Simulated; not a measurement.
# Lu4Ge4Rh4, a composed functional: a self-consistent calculation at fixed positions

Program: an electronic-structure code (development build), plane waves with its own PAW datasets. The cell is a known structure type with other elements put in, then strained and with its atoms displaced. It was generated, and needn't be a real material.

## Input

Lengths are in Å, energies in eV and positions fractional. Keys for the starting density, mixing and convergence are left out.

```yaml
crystal:
  lattice:
    - [6.474298, 0.091669, 0.009179]
    - [0.054861, 3.800962, -0.031295]
    - [0.011278, -0.064254, 7.841069]
  atoms:
    - { symbol: Lu, position: [0.033131, 0.253277, 0.816757] }
    - { symbol: Lu, position: [0.455791, 0.745718, 0.331667] }
    - { symbol: Lu, position: [0.559432, 0.218407, 0.67083] }
    - { symbol: Lu, position: [0.956625, 0.770898, 0.178379] }
    - { symbol: Ge, position: [0.144494, 0.251951, 0.428728] }
    - { symbol: Ge, position: [0.35905, 0.755469, 0.931573] }
    - { symbol: Ge, position: [0.638382, 0.250512, 0.064014] }
    - { symbol: Ge, position: [0.864691, 0.740654, 0.557881] }
    - { symbol: Rh, position: [0.746062, 0.247492, 0.362325] }
    - { symbol: Rh, position: [0.763055, 0.759934, 0.875709] }
    - { symbol: Rh, position: [0.241293, 0.261733, 0.131329] }
    - { symbol: Rh, position: [0.24404, 0.754931, 0.628731] }
kpoints:
  mp_grid: { grid: [3, 5, 3], shift: [0.5, 0.5, 0.0] }
magnetization:
  spin_polarized: false
scf:
  occupations: { method: fermi_dirac }
  lower_state_search: "off"
hamiltonian:
  pseudopotentials: { kind: paw }
  xc: { exchange: b88, correlation: lyp }
basis:
  ecutwfc: 420
```

## Result

- Free energy: -101918.5313 eV per cell, -8493.2109 eV per atom (its zero depends on the PAW datasets)
- Energy extrapolated to zero smearing: -101918.4464 eV per cell
- Valence electrons: 224
- k-points at the start of the run: 23
- Spin: not polarised

Electrons near each atom are the smooth valence density's integral over a sphere (radii in Å: Lu 1.40, Ge 1.40, Rh 1.40). The spheres may overlap, only waves up to 11 Å⁻¹ are summed, and the values aren't ionic charges.

| Atom | Electrons |
|---|---|
| Lu 1 | 23.29 |
| Lu 2 | 23.27 |
| Lu 3 | 23.22 |
| Lu 4 | 23.30 |
| Ge 5 | 13.40 |
| Ge 6 | 13.27 |
| Ge 7 | 13.37 |
| Ge 8 | 13.40 |
| Rh 9 | 16.80 |
| Rh 10 | 16.79 |
| Rh 11 | 16.74 |
| Rh 12 | 16.74 |

Long-wave Fourier components of the smooth valence density, as the integral over the cell of the density times exp(-iG·r), in electrons:

| h k l | d, Å | Re | Im |
|---|---|---|---|
| 0 0 1 | 7.840 | -2.24 | -1.29 |
| 1 0 0 | 6.472 | 3.37 | 2.85 |
| 1 0 1 | 4.999 | 8.36 | 2.36 |
| 1 0 -1 | 4.983 | 12.1 | -0.40 |
| 0 0 2 | 3.920 | -19.9 | 1.13 |
| 0 1 0 | 3.799 | 5.50 | 0.21 |
| 0 1 -1 | 3.441 | -14.1 | -2.98 |
| 0 1 1 | 3.397 | 14.0 | 1.86 |
| 1 0 2 | 3.358 | -11.4 | -2.28 |
| 1 0 -2 | 3.348 | 2.57 | 0.52 |
| 1 1 0 | 3.318 | 1.36 | 3.25 |
| 1 -1 0 | 3.236 | -4.49 | 2.58 |
| 2 0 0 | 3.236 | 7.02 | -1.32 |
| 1 1 -1 | 3.070 | -9.88 | 3.68 |

This state isn't known to be the ground state.
